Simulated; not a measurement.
# C4N2B2, r2SCAN: a self-consistent calculation at fixed positions

Program: an electronic-structure code (development build), plane waves with its own PAW datasets. The cell is a crystal's, with a point defect. It was generated, and needn't be a real material. It carries a charge of -1 e.

## Input

Lengths are in Å, energies in eV and positions fractional. Keys for the starting density, mixing and convergence are left out.

```yaml
crystal:
  lattice:
    - [3.638728, 0.013182, 0.004979]
    - [0.013349, 3.705628, -0.013844]
    - [0.004978, -0.013667, 3.646831]
  atoms:
    - { symbol: C, position: [0.514669, 0.26163, 0.23303] }
    - { symbol: "N", position: [0.50902, 0.797132, 0.715525] }
    - { symbol: B, position: [0.998327, 0.738158, 0.284915] }
    - { symbol: B, position: [0.00439, 0.259693, 0.734301] }
    - { symbol: "N", position: [0.229961, 0.010734, 0.004122] }
    - { symbol: C, position: [0.767728, 0.038815, 0.44701] }
    - { symbol: C, position: [0.716142, 0.511398, 0.99767] }
    - { symbol: C, position: [0.247667, 0.492169, 0.516538] }
kpoints:
  mp_grid: { grid: [5, 5, 5], shift: [0.5, 0.0, 0.0] }
magnetization:
  spin_polarized: false
scf:
  occupations: { method: fermi_dirac, width: 0.0135 }
  lower_state_search: "off"
hamiltonian:
  pseudopotentials: { kind: paw }
  xc: r2scan
total_charge: -1
basis:
  ecutwfc: 500
```

## Result

- Free energy: -2071.7508 eV per cell, -258.9689 eV per atom (its zero depends on the PAW datasets)
- Energy extrapolated to zero smearing: -2071.7506 eV per cell
- Valence electrons: 33
- k-points at the start of the run: 63
- Spin: not polarised

Electrons near each atom are the smooth valence density's integral over a sphere (radii in Å: C 1.06, N 1.02, B 1.15). The spheres may overlap, only waves up to 11 Å⁻¹ are summed, and the values aren't ionic charges.

| Atom | Electrons |
|---|---|
| C 1 | 4.70 |
| N 2 | 5.18 |
| B 3 | 4.25 |
| B 4 | 4.39 |
| N 5 | 5.29 |
| C 6 | 4.77 |
| C 7 | 4.51 |
| C 8 | 4.62 |

Long-wave Fourier components of the smooth valence density, as the integral over the cell of the density times exp(-iG·r), in electrons:

| h k l | d, Å | Re | Im |
|---|---|---|---|
| 0 1 0 | 3.705 | 1.51 | -0.04 |
| 0 0 1 | 3.647 | 0.04 | 0.27 |
| 1 0 0 | 3.639 | -2.39 | -0.55 |
| 0 1 -1 | 2.609 | 3.27 | -0.41 |
| 1 1 0 | 2.606 | 0.11 | -1.77 |
| 0 1 1 | 2.590 | -1.50 | -0.37 |
| 1 -1 0 | 2.587 | 0.04 | 0.09 |
| 1 0 1 | 2.579 | 0.57 | -1.73 |
| 1 0 -1 | 2.572 | -1.09 | 0.14 |
| 1 1 -1 | 2.123 | -5.00 | -4.86 |
| 1 -1 1 | 2.117 | -3.57 | -7.63 |
| 1 1 1 | 2.117 | 5.27 | -7.26 |
| 1 -1 -1 | 2.103 | 5.58 | -6.47 |
| 0 2 0 | 1.853 | 1.48 | 0.52 |

This state isn't known to be the ground state.
